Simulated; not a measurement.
# Sn2LaNi2, PBE: a self-consistent calculation at fixed positions

Program: an electronic-structure code (development build), plane waves with its own PAW datasets. The cell matches entry 1539400 of the Crystallography Open Database, at 0.996 times its volume per atom.

## Input

Lengths are in Å, energies in eV and positions fractional. Keys for the starting density, mixing and convergence are left out.

```yaml
crystal:
  lattice:
    - [0.0, 4.454915, 0.0]
    - [4.454915, 0.0, 0.0]
    - [2.227457, 2.227457, -5.08805]
  atoms:
    - { symbol: Sn, position: [0.375, 0.375, 0.25] }
    - { symbol: Sn, position: [0.625, 0.625, 0.75] }
    - { symbol: La, position: [0.0, 0.0, 0.0] }
    - { symbol: Ni, position: [0.75, 0.25, 0.5] }
    - { symbol: Ni, position: [0.25, 0.75, 0.5] }
kpoints:
  mp_grid: { grid: [5, 5, 4], shift: [0.5, 0.5, 0.5] }
magnetization:
  spin_polarized: false
scf:
  occupations: { method: fermi_dirac }
  lower_state_search: "off"
hamiltonian:
  pseudopotentials: { kind: paw }
  xc: pbe
basis:
  ecutwfc: 420
```

## Result

- Free energy: -29980.1407 eV per cell, -5996.0281 eV per atom (its zero depends on the PAW datasets)
- Energy extrapolated to zero smearing: -29980.0816 eV per cell
- Valence electrons: 75
- k-points at the start of the run: 30
- Spin: not polarised

Electrons near each atom are the smooth valence density's integral over a sphere (radii in Å: Sn 1.40, La 1.40, Ni 1.38). The spheres may overlap, only waves up to 11 Å⁻¹ are summed, and the values aren't ionic charges.

| Atom | Electrons |
|---|---|
| Sn 1 | 12.58 |
| Sn 2 | 12.58 |
| La 3 | 8.18 |
| Ni 4 | 17.64 |
| Ni 5 | 17.64 |

Long-wave Fourier components of the smooth valence density, as its integral over the cell times exp(-iG·r), in electrons:

| h k l | d, Å | Re | Im |
|---|---|---|---|
| 0 0 1 | 5.088 | -25.0 | 0.00 |
| 0 1 0 | 4.081 | -8.31 | 0.00 |
| 0 1 1 | 4.081 | -8.31 | 0.00 |
| 1 0 0 | 4.081 | -8.31 | 0.00 |
| 1 0 1 | 4.081 | -8.31 | 0.00 |
| 1 -1 0 | 3.150 | -6.66 | 0.00 |
| 1 1 1 | 3.150 | -6.67 | 0.00 |
| 0 1 2 | 2.699 | 13.7 | 0.00 |
| 0 1 -1 | 2.699 | 13.7 | 0.00 |
| 1 0 2 | 2.699 | 13.7 | 0.00 |
| 1 0 -1 | 2.699 | 13.7 | 0.00 |
| 1 -1 1 | 2.678 | 28.9 | 0.00 |
| 1 -1 -1 | 2.678 | 28.9 | 0.00 |
| 1 1 0 | 2.678 | 28.9 | 0.00 |

This state isn't known to be the ground state.
